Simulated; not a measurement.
# OI2, PBE: a self-consistent calculation at fixed positions

Program: an electronic-structure code (development build), plane waves with its own PAW datasets. The system is an isolated atom, molecule or cluster in a periodic box.

## Input

Lengths are in Å, energies in eV and positions fractional. Keys for the starting density, mixing and convergence are left out.

```yaml
crystal:
  lattice:
    - [12.378189, 0.0, 0.0]
    - [0.0, 11.173333, 0.0]
    - [0.0, 0.0, 9.284819]
  atoms:
    - { symbol: O, position: [0.509957549, 0.496023373, 0.499831009] }
    - { symbol: I, position: [0.360236127, 0.600918455, 0.480253963] }
    - { symbol: I, position: [0.639763873, 0.399081545, 0.519746037] }
kpoints:
  mp_grid: { grid: [1, 1, 1], shift: [0.0, 0.0, 0.0] }
magnetization:
  spin_polarized: false
scf:
  occupations: { method: gaussian, width: 0.0178 }
  lower_state_search: "off"
hamiltonian:
  pseudopotentials: { kind: paw }
  xc: pbe
basis:
  ecutwfc: 420
```

## Result

- Free energy: -15588.3324 eV per cell, -5196.1108 eV per atom (its zero depends on the PAW datasets)
- Energy extrapolated to zero smearing: -15588.3199 eV per cell
- Valence electrons: 40
- k-points at the start of the run: 1
- Spin: not polarised

Electrons near each atom are the smooth valence density's integral over a sphere (radii in Å: O 0.95, I 1.40). The spheres may overlap, only waves up to 11 Å⁻¹ are summed, and the values aren't ionic charges.

| Atom | Electrons |
|---|---|
| O 1 | 5.55 |
| I 2 | 14.91 |
| I 3 | 15.08 |

Long-wave Fourier components of the smooth valence density, as its integral over the cell times exp(-iG·r), in electrons:

| h k l | d, Å | Re | Im |
|---|---|---|---|
| 1 0 0 | 12.378 | -26.9 | 0.31 |
| 0 1 0 | 11.173 | -32.1 | -0.10 |
| 0 0 1 | 9.285 | -37.3 | -0.01 |
| 1 1 0 | 8.294 | 36.1 | -0.20 |
| 1 -1 0 | 8.294 | 7.71 | -0.43 |
| 1 0 1 | 7.428 | 22.3 | -0.30 |
| 1 0 -1 | 7.428 | 28.1 | -0.33 |
| 0 1 1 | 7.141 | 32.2 | 0.12 |
| 0 1 -1 | 7.141 | 27.8 | 0.09 |
| 2 0 0 | 6.189 | 0.23 | -0.67 |
| 1 1 1 | 6.186 | -32.9 | 0.18 |
| 1 1 -1 | 6.186 | -34.6 | 0.21 |
| 1 -1 1 | 6.186 | -3.75 | 0.42 |
| 1 -1 -1 | 6.186 | -11.0 | 0.45 |

This state isn't known to be the ground state.
